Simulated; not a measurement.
# CsGdS2, PBE +U: a self-consistent calculation at fixed positions

Program: an electronic-structure code (development build), plane waves with its own PAW datasets. The cell is strained, with displaced atoms. It was generated, and needn't be a real material.

## Input

Lengths are in Å, energies in eV and positions fractional. Keys for the starting density, mixing and convergence are left out.

```yaml
crystal:
  lattice:
    - [2.038373, 3.584335, -0.013012]
    - [-2.064972, 3.599692, 0.023207]
    - [-2.126602, 1.216469, 8.120277]
  atoms:
    - { symbol: Cs, position: [0.987812, 0.008263, 0.002696] }
    - { symbol: Gd, position: [0.528098, 0.983118, 0.503872] }
    - { symbol: S, position: [0.242502, 0.549009, 0.695262] }
    - { symbol: S, position: [0.763946, 0.460639, 0.300714] }
kpoints:
  mp_grid: { grid: [5, 5, 3], shift: [0.0, 0.0, 0.0] }
magnetization:
  spin_polarized: true
scf:
  occupations: { method: fermi_dirac }
hamiltonian:
  pseudopotentials: { kind: paw }
  xc: pbe
  hubbard:
    projectors: all-electron-ortho-atomic
    sites: [{ species: Gd, l: f, u_eff: 7.13 }]
basis:
  ecutwfc: 420
```

## Result

- Free energy: -16814.1135 eV per cell, -4203.5284 eV per atom (its zero depends on the PAW datasets)
- Energy extrapolated to zero smearing: -16814.1135 eV per cell
- Valence electrons: 39
- k-points at the start of the run: 38
- Spin: collinear
- Total spin moment of the cell: about 7.0 μB

Electrons near each atom are the smooth valence density's integral over a sphere (radii in Å: Cs 1.40, Gd 1.40, S 1.32). The spheres may overlap, only waves up to 11 Å⁻¹ are summed, and the values aren't ionic charges. The spin moments are the program's own, from other spheres that don't overlap.

| Atom | Electrons | Spin moment, μB |
|---|---|---|
| Cs 1 | 6.72 | 0.00 |
| Gd 2 | 15.55 | 6.99 |
| S 3 | 5.36 | -0.04 |
| S 4 | 5.33 | -0.05 |

Eigenvalues of the Hubbard occupation matrices (spin up; spin down):

- Gd 2 4f: 1.00 1.00 1.00 1.00 1.00 1.00 1.00; 0.00 0.00 0.00 0.00 0.01 0.01 0.01

Long-wave Fourier components of the smooth valence density, as its integral over the cell times exp(-iG·r), in electrons:

| h k l | d, Å | Re | Im |
|---|---|---|---|
| 0 0 1 | 8.100 | -12.3 | 0.21 |
| 0 0 2 | 4.050 | 11.1 | -0.93 |
| 1 1 0 | 3.552 | -6.20 | 0.85 |
| 0 1 1 | 3.545 | -7.29 | -1.25 |
| 1 0 0 | 3.507 | -7.02 | 2.34 |
| 1 1 1 | 3.447 | 8.67 | -0.81 |
| 1 0 -1 | 3.421 | 8.73 | -1.19 |
| 0 1 0 | 3.413 | 8.83 | 1.21 |
| 0 1 2 | 3.103 | 19.2 | 0.31 |
| 1 1 -1 | 3.088 | 18.6 | -0.67 |
| 1 0 1 | 3.048 | 18.5 | -1.93 |
| 1 1 2 | 2.892 | -4.99 | 1.12 |
| 1 0 -2 | 2.886 | -4.40 | 1.46 |
| 0 1 -1 | 2.857 | -4.35 | -1.52 |

This state isn't known to be the ground state.
